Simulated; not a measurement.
# Au2La6, r2SCAN: a self-consistent calculation at fixed positions

Program: an electronic-structure code (development build), plane waves with its own PAW datasets. The cell is a known structure type with other elements put in, at an estimated volume. It was generated, and needn't be a real material.

## Input

Lengths are in Å, energies in eV and positions fractional. Keys for the starting density, mixing and convergence are left out.

```yaml
crystal:
  lattice:
    - [6.553796, 0.0, 0.0]
    - [0.0, 6.553796, 0.0]
    - [0.0, 0.0, 6.553796]
  atoms:
    - { symbol: Au, position: [0.0, 0.0, 0.0] }
    - { symbol: Au, position: [0.5, 0.5, 0.5] }
    - { symbol: La, position: [0.25, 0.0, 0.5] }
    - { symbol: La, position: [0.5, 0.75, 0.0] }
    - { symbol: La, position: [0.75, 0.0, 0.5] }
    - { symbol: La, position: [0.5, 0.25, 0.0] }
    - { symbol: La, position: [0.0, 0.5, 0.75] }
    - { symbol: La, position: [0.0, 0.5, 0.25] }
kpoints:
  mp_grid: { grid: [3, 3, 3], shift: [0.5, 0.5, 0.5] }
magnetization:
  spin_polarized: false
scf:
  occupations: { method: fermi_dirac }
  lower_state_search: "off"
hamiltonian:
  pseudopotentials: { kind: paw }
  xc: r2scan
basis:
  ecutwfc: 500
```

## Result

- Free energy: -63916.5836 eV per cell, -7989.5730 eV per atom (its zero depends on the PAW datasets)
- Energy extrapolated to zero smearing: -63916.3569 eV per cell
- Valence electrons: 104
- k-points at the start of the run: 4
- Spin: not polarised

Electrons near each atom are the smooth valence density's integral over a sphere (radii in Å: Au 1.40, La 1.40). The spheres may overlap, only waves up to 11 Å⁻¹ are summed, and the values aren't ionic charges.

| Atom | Electrons |
|---|---|
| Au 1 | 17.71 |
| Au 2 | 17.71 |
| La 3 | 8.21 |
| La 4 | 8.21 |
| La 5 | 8.21 |
| La 6 | 8.21 |
| La 7 | 8.21 |
| La 8 | 8.21 |

Long-wave Fourier components of the smooth valence density, as its integral over the cell times exp(-iG·r), in electrons:

| h k l | d, Å | Re | Im |
|---|---|---|---|
| 0 1 1 | 4.634 | 17.2 | 0.00 |
| 0 1 -1 | 4.634 | 17.2 | 0.00 |
| 1 0 1 | 4.634 | 17.2 | 0.00 |
| 1 0 -1 | 4.634 | 17.2 | 0.00 |
| 1 1 0 | 4.634 | 17.2 | 0.00 |
| 1 -1 0 | 4.634 | 17.2 | 0.00 |
| 0 0 2 | 3.277 | 34.9 | 0.00 |
| 0 2 0 | 3.277 | 34.9 | 0.00 |
| 2 0 0 | 3.277 | 34.9 | 0.00 |
| 0 1 2 | 2.931 | 14.9 | 0.00 |
| 0 1 -2 | 2.931 | 14.9 | 0.00 |
| 0 2 1 | 2.931 | -14.9 | 0.00 |
| 0 2 -1 | 2.931 | -14.9 | 0.00 |
| 1 0 2 | 2.931 | -14.9 | 0.00 |

This state isn't known to be the ground state.
